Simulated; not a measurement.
# Mo2Ta2N2, PBE: a self-consistent calculation at fixed positions

Program: an electronic-structure code (development build), plane waves with its own PAW datasets. The cell is strained, with displaced atoms. It was generated, and needn't be a real material.

## Input

Lengths are in Å, energies in eV and positions fractional. Keys for the starting density, mixing and convergence are left out.

```yaml
crystal:
  lattice:
    - [2.999378, 0.022408, -0.029434]
    - [0.022408, 3.039795, -0.001477]
    - [-0.074516, -0.003739, 7.622729]
  atoms:
    - { symbol: Mo, position: [0.988828, 0.478817, 0.890726] }
    - { symbol: Mo, position: [0.47259, 0.054308, 0.107514] }
    - { symbol: Ta, position: [0.012696, 0.477671, 0.356439] }
    - { symbol: Ta, position: [0.537169, 0.032716, 0.662206] }
    - { symbol: "N", position: [0.963654, 0.524384, 0.624545] }
    - { symbol: "N", position: [0.46437, 0.999891, 0.388197] }
kpoints:
  mp_grid: { grid: [6, 6, 3], shift: [0.0, 0.0, 0.0] }
magnetization:
  spin_polarized: false
scf:
  occupations: { method: fermi_dirac }
  lower_state_search: "off"
hamiltonian:
  pseudopotentials: { kind: paw }
  xc: pbe
basis:
  ecutwfc: 420
```

## Result

- Free energy: -30547.2514 eV per cell, -5091.2086 eV per atom (its zero depends on the PAW datasets)
- Energy extrapolated to zero smearing: -30547.2179 eV per cell
- Valence electrons: 64
- k-points at the start of the run: 56
- Spin: not polarised

Electrons near each atom are the smooth valence density's integral over a sphere (radii in Å: Mo 1.40, Ta 1.40, N 1.02). The spheres may overlap, only waves up to 11 Å⁻¹ are summed, and the values aren't ionic charges.

| Atom | Electrons |
|---|---|
| Mo 1 | 13.27 |
| Mo 2 | 13.07 |
| Ta 3 | 11.94 |
| Ta 4 | 12.05 |
| N 5 | 5.36 |
| N 6 | 5.28 |

Long-wave Fourier components of the smooth valence density, as its integral over the cell times exp(-iG·r), in electrons:

| h k l | d, Å | Re | Im |
|---|---|---|---|
| 0 0 1 | 7.622 | -0.34 | 1.16 |
| 0 0 2 | 3.811 | -1.08 | 0.67 |
| 0 1 0 | 3.039 | -0.43 | -5.53 |
| 1 0 0 | 2.999 | 0.25 | 0.27 |
| 0 1 -1 | 2.824 | 1.03 | 1.39 |
| 0 1 1 | 2.823 | -0.68 | -5.06 |
| 1 0 -1 | 2.809 | 3.27 | -4.34 |
| 1 0 1 | 2.772 | -4.11 | 2.37 |
| 0 0 3 | 2.541 | 7.56 | -2.30 |
| 1 0 -2 | 2.379 | -0.81 | -15.4 |
| 0 1 -2 | 2.377 | 0.41 | 14.3 |
| 0 1 2 | 2.375 | -1.44 | -14.2 |
| 1 0 2 | 2.334 | 1.67 | 13.6 |
| 1 1 0 | 2.151 | -22.0 | 0.59 |

This state isn't known to be the ground state.
